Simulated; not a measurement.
# Ca6V4O16N, a composed functional +U: a self-consistent calculation at fixed positions

Program: an electronic-structure code (development build), plane waves with its own PAW datasets. The cell is a crystal's, with a point defect. It was generated, and needn't be a real material.

## Input

Lengths are in Å, energies in eV and positions fractional. Keys for the starting density, mixing and convergence are left out.

```yaml
crystal:
  lattice:
    - [4.893303, 8.319195, 0.02585]
    - [4.853408, -2.749391, 0.04987]
    - [-1.687584, 2.775092, -6.524462]
  atoms:
    - { symbol: Ca, position: [0.997545, 0.0001, 0.996399] }
    - { symbol: Ca, position: [0.499894, 0.495817, 0.989966] }
    - { symbol: Ca, position: [0.398084, 0.800903, 0.597327] }
    - { symbol: Ca, position: [0.899174, 0.293323, 0.597745] }
    - { symbol: Ca, position: [0.100283, 0.70046, 0.39796] }
    - { symbol: Ca, position: [0.599877, 0.199209, 0.401537] }
    - { symbol: V, position: [0.293186, 0.107561, 0.222315], spin: 2.0 }
    - { symbol: V, position: [0.793825, 0.613049, 0.222783], spin: -2.0 }
    - { symbol: V, position: [0.205049, 0.391305, 0.781437], spin: 2.0 }
    - { symbol: V, position: [0.705972, 0.886628, 0.781436], spin: -2.0 }
    - { symbol: O, position: [0.369838, 0.390352, 0.292585] }
    - { symbol: O, position: [0.866252, 0.891787, 0.291347] }
    - { symbol: O, position: [0.132872, 0.103219, 0.70657] }
    - { symbol: O, position: [0.632929, 0.603087, 0.703741] }
    - { symbol: O, position: [0.336358, 0.97288, 0.964808] }
    - { symbol: O, position: [0.836478, 0.463807, 0.957535] }
    - { symbol: O, position: [0.165786, 0.528728, 0.039474] }
    - { symbol: O, position: [0.665897, 0.03134, 0.04057] }
    - { symbol: O, position: [0.39773, 0.331041, 0.689896] }
    - { symbol: O, position: [0.891261, 0.83658, 0.69386] }
    - { symbol: O, position: [0.37538, 0.896284, 0.306665] }
    - { symbol: O, position: [0.876089, 0.398794, 0.310065] }
    - { symbol: O, position: [0.107368, 0.170356, 0.306186] }
    - { symbol: O, position: [0.603979, 0.665369, 0.306592] }
    - { symbol: O, position: [0.122981, 0.605129, 0.693659] }
    - { symbol: O, position: [0.626916, 0.108385, 0.69464] }
    - { symbol: "N", position: [0.497676, 0.923967, 0.985145] }
kpoints:
  mp_grid: { grid: [2, 4, 3], shift: [0.5, 0.5, 0.5] }
magnetization:
  spin_polarized: true
scf:
  occupations: { method: gaussian, width: 0.027 }
hamiltonian:
  pseudopotentials: { kind: paw }
  xc: { exchange: r2scan, correlation: pbesol }
  hubbard:
    projectors: all-electron-ortho-atomic
    sites: [{ species: V, l: d, u_eff: 6.08 }]
total_charge: -1
basis:
  ecutwfc: 500
```

## Result

- Free energy: -32133.2816 eV per cell, -1190.1215 eV per atom (its zero depends on the PAW datasets)
- Energy extrapolated to zero smearing: -32133.2816 eV per cell
- Valence electrons: 214
- k-points at the start of the run: 12
- Spin: collinear

Electrons near each atom are the smooth valence density's integral over a sphere (radii in Å: Ca 1.40, V 1.40, O 0.95, N 1.02). The spheres may overlap, only waves up to 11 Å⁻¹ are summed, and the values aren't ionic charges. The spin moments are the program's own, from other spheres that don't overlap.

| Atom | Electrons | Spin moment, μB |
|---|---|---|
| Ca 1 | 8.34 | 0.00 |
| Ca 2 | 8.42 | -0.01 |
| Ca 3 | 8.36 | 0.00 |
| Ca 4 | 8.37 | 0.00 |
| Ca 5 | 8.39 | 0.00 |
| Ca 6 | 8.39 | 0.00 |
| V 7 | 14.74 | 0.03 |
| V 8 | 14.45 | 0.00 |
| V 9 | 14.48 | 0.72 |
| V 10 | 14.68 | 0.00 |
| O 11 | 5.80 | -0.02 |
| O 12 | 5.84 | 0.00 |
| O 13 | 5.83 | -0.02 |
| O 14 | 5.82 | -0.03 |
| O 15 | 5.85 | -0.09 |
| O 16 | 5.75 | 0.00 |
| O 17 | 5.83 | -0.02 |
| O 18 | 5.81 | -0.07 |
| O 19 | 5.78 | -0.01 |
| O 20 | 5.77 | -0.01 |
| O 21 | 5.76 | -0.01 |
| O 22 | 5.74 | 0.00 |
| O 23 | 5.77 | -0.01 |
| O 24 | 5.74 | 0.00 |
| O 25 | 5.77 | -0.01 |
| O 26 | 5.74 | -0.01 |
| N 27 | 4.75 | -0.48 |

Long-wave Fourier components of the smooth valence density, as its integral over the cell times exp(-iG·r), in electrons:

| h k l | d, Å | Re | Im |
|---|---|---|---|
| 1 0 0 | 9.382 | -4.82 | 0.10 |
| 0 0 1 | 6.503 | 2.22 | 0.95 |
| 1 0 1 | 6.049 | -4.73 | -0.54 |
| 0 1 -1 | 5.163 | 3.30 | 2.09 |
| 0 1 0 | 5.088 | 3.97 | 1.50 |
| 1 0 -1 | 4.840 | -3.42 | 0.30 |
| 1 1 0 | 4.695 | -25.0 | -1.40 |
| 2 0 0 | 4.691 | -13.9 | 0.06 |
| 1 -1 1 | 4.671 | -20.3 | 3.08 |
| 1 1 -1 | 4.388 | 12.5 | -2.21 |
| 2 0 1 | 4.314 | 15.3 | 0.72 |
| 1 -1 0 | 4.279 | 9.11 | 1.62 |
| 2 1 0 | 3.656 | 2.73 | 2.21 |
| 2 -1 1 | 3.607 | 3.34 | -1.51 |

This state isn't known to be the ground state.
